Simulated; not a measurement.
# Y2W4, a composed functional: a self-consistent calculation at fixed positions

Program: an electronic-structure code (development build), plane waves with its own PAW datasets. The cell is a known structure type with other elements put in, then strained and with its atoms displaced. It was generated, and needn't be a real material.

## Input

Lengths are in Å, energies in eV and positions fractional. Keys for the starting density, mixing and convergence are left out.

```yaml
crystal:
  lattice:
    - [-0.035529, 4.046123, 4.044376]
    - [4.040528, 0.002931, 4.005916]
    - [4.041012, 4.008146, 0.002447]
  atoms:
    - { symbol: "Y", position: [0.969007, 0.979736, 0.032038] }
    - { symbol: "Y", position: [0.26563, 0.265148, 0.231966] }
    - { symbol: W, position: [0.623566, 0.600553, 0.612095] }
    - { symbol: W, position: [0.130801, 0.618584, 0.614022] }
    - { symbol: W, position: [0.6221, 0.605808, 0.127379] }
    - { symbol: W, position: [0.554767, 0.135966, 0.673286] }
kpoints:
  mp_grid: { grid: [2, 2, 2], shift: [0, 0, 0] }
magnetization:
  spin_polarized: false
scf:
  occupations: { method: cold, width: 0.0117 }
hamiltonian:
  pseudopotentials: { kind: paw }
  xc:
    exchange: pbe
    correlation: pbe
    exx: { coeff: 0.215, omega: 0.163 }
basis:
  ecutwfc: 420
```

## Result

The hybrid ran on the mesh above. Its free energy and density were then corrected to a 4×4×4 mesh, by adding the change that a PBE run showed between the two meshes.

- Free energy: -49241.0994 eV per cell, -8206.8499 eV per atom (its zero depends on the PAW datasets)
- Valence electrons: 78
- k-points at the start of the run: 8
- Spin: not polarised

Electrons near each atom are the smooth valence density's integral over a sphere (radii in Å: Y 1.40, W 1.40). The spheres may overlap, only waves up to 11 Å⁻¹ are summed, and the values aren't ionic charges.

| Atom | Electrons |
|---|---|
| Y 1 | 8.84 |
| Y 2 | 8.88 |
| W 3 | 12.34 |
| W 4 | 12.34 |
| W 5 | 12.33 |
| W 6 | 12.36 |

Long-wave Fourier components of the smooth valence density, as its integral over the cell times exp(-iG·r), in electrons:

| h k l | d, Å | Re | Im |
|---|---|---|---|
| 1 0 0 | 4.703 | -11.1 | 4.30 |
| 1 1 1 | 4.649 | -6.52 | -6.53 |
| 0 0 1 | 4.645 | -5.02 | 6.26 |
| 0 1 0 | 4.644 | -10.7 | 5.16 |
| 0 1 1 | 4.058 | 5.91 | -1.03 |
| 1 0 1 | 4.025 | 1.86 | -0.02 |
| 1 1 0 | 4.024 | -0.94 | 3.10 |
| 1 -1 0 | 2.870 | 10.7 | -4.13 |
| 1 0 -1 | 2.870 | 7.63 | 5.56 |
| 2 1 1 | 2.860 | 8.84 | 3.00 |
| 1 1 2 | 2.846 | 9.90 | -3.79 |
| 1 2 1 | 2.845 | 9.89 | 0.14 |
| 0 1 -1 | 2.832 | 9.62 | -1.51 |
| 1 -1 -1 | 2.458 | 8.21 | 14.4 |

This state isn't known to be the ground state.
